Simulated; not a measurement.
# Co4O8H4, PBE +U: a self-consistent calculation at fixed positions

Program: an electronic-structure code (development build), plane waves with its own PAW datasets. The cell is a known structure type with other elements put in, at an estimated volume. It was generated, and needn't be a real material.

## Input

Lengths are in Å, energies in eV and positions fractional. Keys for the starting density, mixing and convergence are left out.

```yaml
crystal:
  lattice:
    - [4.78323508, 4.22594518, 0.0]
    - [4.78323508, -4.22594518, 0.0]
    - [0.0, 0.0, 2.90952229]
  atoms:
    - { symbol: Co, position: [0.131, 0.869, 0.0], spin: 3.0 }
    - { symbol: Co, position: [0.631, 0.369, 0.0], spin: 3.0 }
    - { symbol: Co, position: [0.119, 0.381, 0.5], spin: 3.0 }
    - { symbol: Co, position: [0.619, 0.881, 0.5], spin: 3.0 }
    - { symbol: O, position: [0.427, 0.918, 0.0] }
    - { symbol: O, position: [0.927, 0.418, 0.0] }
    - { symbol: O, position: [0.168, 0.677, 0.5] }
    - { symbol: O, position: [0.668, 0.177, 0.5] }
    - { symbol: O, position: [0.3255, 0.3105, 0.0] }
    - { symbol: O, position: [0.8255, 0.8105, 0.0] }
    - { symbol: O, position: [0.0605, 0.0755, 0.5] }
    - { symbol: O, position: [0.5605, 0.5755, 0.5] }
    - { symbol: H, position: [0.344, 0.129, 0.0] }
    - { symbol: H, position: [0.844, 0.629, 0.0] }
    - { symbol: H, position: [0.379, 0.594, 0.5] }
    - { symbol: H, position: [0.879, 0.094, 0.5] }
kpoints:
  mp_grid: { grid: [3, 3, 6], shift: [0.0, 0.0, 0.5] }
magnetization:
  spin_polarized: true
scf:
  occupations: { method: fermi_dirac }
hamiltonian:
  pseudopotentials: { kind: paw }
  xc: pbe
  hubbard:
    projectors: all-electron-ortho-atomic
    sites: [{ species: Co, l: d, u: 4.95, j: 0.4 }]
basis:
  ecutwfc: 420
```

## Result

- Free energy: -25094.1054 eV per cell, -1568.3816 eV per atom (its zero depends on the PAW datasets)
- Energy extrapolated to zero smearing: -25094.1053 eV per cell
- Valence electrons: 120
- k-points at the start of the run: 12
- Spin: collinear
- Total spin moment of the cell: about 0.0 μB

Electrons near each atom are the smooth valence density's integral over a sphere (radii in Å: Co 1.39, O 0.95, H 0.66). The spheres may overlap, only waves up to 11 Å⁻¹ are summed, and the values aren't ionic charges. The spin moments are the program's own, from other spheres that don't overlap.

| Atom | Electrons | Spin moment, μB |
|---|---|---|
| Co 1 | 17.43 | -0.05 |
| Co 2 | 17.43 | -0.05 |
| Co 3 | 17.43 | -0.05 |
| Co 4 | 17.43 | -0.05 |
| O 5 | 5.74 | 0.03 |
| O 6 | 5.74 | 0.03 |
| O 7 | 5.74 | 0.03 |
| O 8 | 5.74 | 0.03 |
| O 9 | 5.76 | 0.01 |
| O 10 | 5.76 | 0.01 |
| O 11 | 5.76 | 0.01 |
| O 12 | 5.76 | 0.01 |
| H 13 | 0.79 | 0.00 |
| H 14 | 0.79 | 0.00 |
| H 15 | 0.79 | 0.00 |
| H 16 | 0.79 | 0.00 |

Long-wave Fourier components of the smooth valence density, as the integral over the cell of the density times exp(-iG·r), in electrons:

| h k l | d, Å | Re | Im |
|---|---|---|---|
| 1 -1 0 | 4.226 | -3.80 | 0.00 |
| 0 2 0 | 3.167 | -1.86 | 48.1 |
| 2 0 0 | 3.167 | 1.86 | -48.1 |
| 1 1 1 | 2.486 | 24.2 | -1.48 |
| 1 1 -1 | 2.486 | 24.2 | -1.48 |
| 1 -1 1 | 2.397 | 0.00 | -45.7 |
| 1 -1 -1 | 2.397 | 0.00 | -45.7 |
| 2 2 0 | 2.392 | 37.8 | -0.43 |
| 0 2 1 | 2.143 | -4.56 | 20.7 |
| 0 2 -1 | 2.143 | -4.56 | 20.7 |
| 2 0 1 | 2.143 | -4.56 | 20.7 |
| 2 0 -1 | 2.143 | -4.56 | 20.7 |
| 2 -2 0 | 2.113 | -15.1 | 0.00 |
| 1 3 0 | 2.081 | 0.20 | -24.2 |

This state isn't known to be the ground state.
